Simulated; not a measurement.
# TbC, r2SCAN: a self-consistent calculation at fixed positions

Program: an electronic-structure code (development build), plane waves with its own PAW datasets. The cell is a known structure type with other elements put in, then strained and with its atoms displaced. It was generated, and needn't be a real material.

## Input

Lengths are in Å, energies in eV and positions fractional. Keys for the starting density, mixing and convergence are left out.

```yaml
crystal:
  lattice:
    - [3.177878, 0.017968, -0.021373]
    - [0.017968, 3.242581, 0.033043]
    - [-0.021373, 0.033043, 3.16519]
  atoms:
    - { symbol: Tb, position: [0.516461, 0.476804, 0.473352] }
    - { symbol: C, position: [0.968338, 0.016086, 0.001616] }
kpoints:
  mp_grid: { grid: [6, 6, 6], shift: [0.5, 0.0, 0.0] }
magnetization:
  spin_polarized: false
scf:
  occupations: { method: cold, width: 0.2205 }
hamiltonian:
  pseudopotentials: { kind: paw }
  xc: r2scan
basis:
  ecutwfc: 500
```

## Result

- Free energy: -10201.9092 eV per cell, -5100.9546 eV per atom (its zero depends on the PAW datasets)
- Energy extrapolated to zero smearing: -10201.9062 eV per cell
- Valence electrons: 23
- k-points at the start of the run: 108
- Spin: not polarised

Electrons near each atom are the smooth valence density's integral over a sphere (radii in Å: Tb 1.40, C 1.06). The spheres may overlap, only waves up to 11 Å⁻¹ are summed, and the values aren't ionic charges.

| Atom | Electrons |
|---|---|
| Tb 1 | 16.86 |
| C 2 | 3.44 |

Long-wave Fourier components of the smooth valence density, as its integral over the cell times exp(-iG·r), in electrons:

| h k l | d, Å | Re | Im |
|---|---|---|---|
| 0 1 0 | 3.242 | -9.54 | -2.06 |
| 1 0 0 | 3.178 | -9.48 | 1.78 |
| 0 0 1 | 3.164 | -9.30 | -2.04 |
| 0 1 1 | 2.288 | 10.1 | 2.60 |
| 1 1 0 | 2.282 | 10.5 | 0.54 |
| 1 0 -1 | 2.258 | 10.0 | -2.03 |
| 1 -1 0 | 2.256 | 10.0 | -1.74 |
| 0 1 -1 | 2.241 | 10.3 | -0.33 |
| 1 0 1 | 2.227 | 10.1 | 0.85 |
| 1 -1 -1 | 1.859 | -5.61 | 3.09 |
| 1 1 1 | 1.855 | -5.97 | -1.38 |
| 1 1 -1 | 1.847 | -6.05 | 0.96 |
| 1 -1 1 | 1.817 | -6.00 | 0.78 |
| 0 2 0 | 1.621 | 5.66 | 1.45 |

This state isn't known to be the ground state.
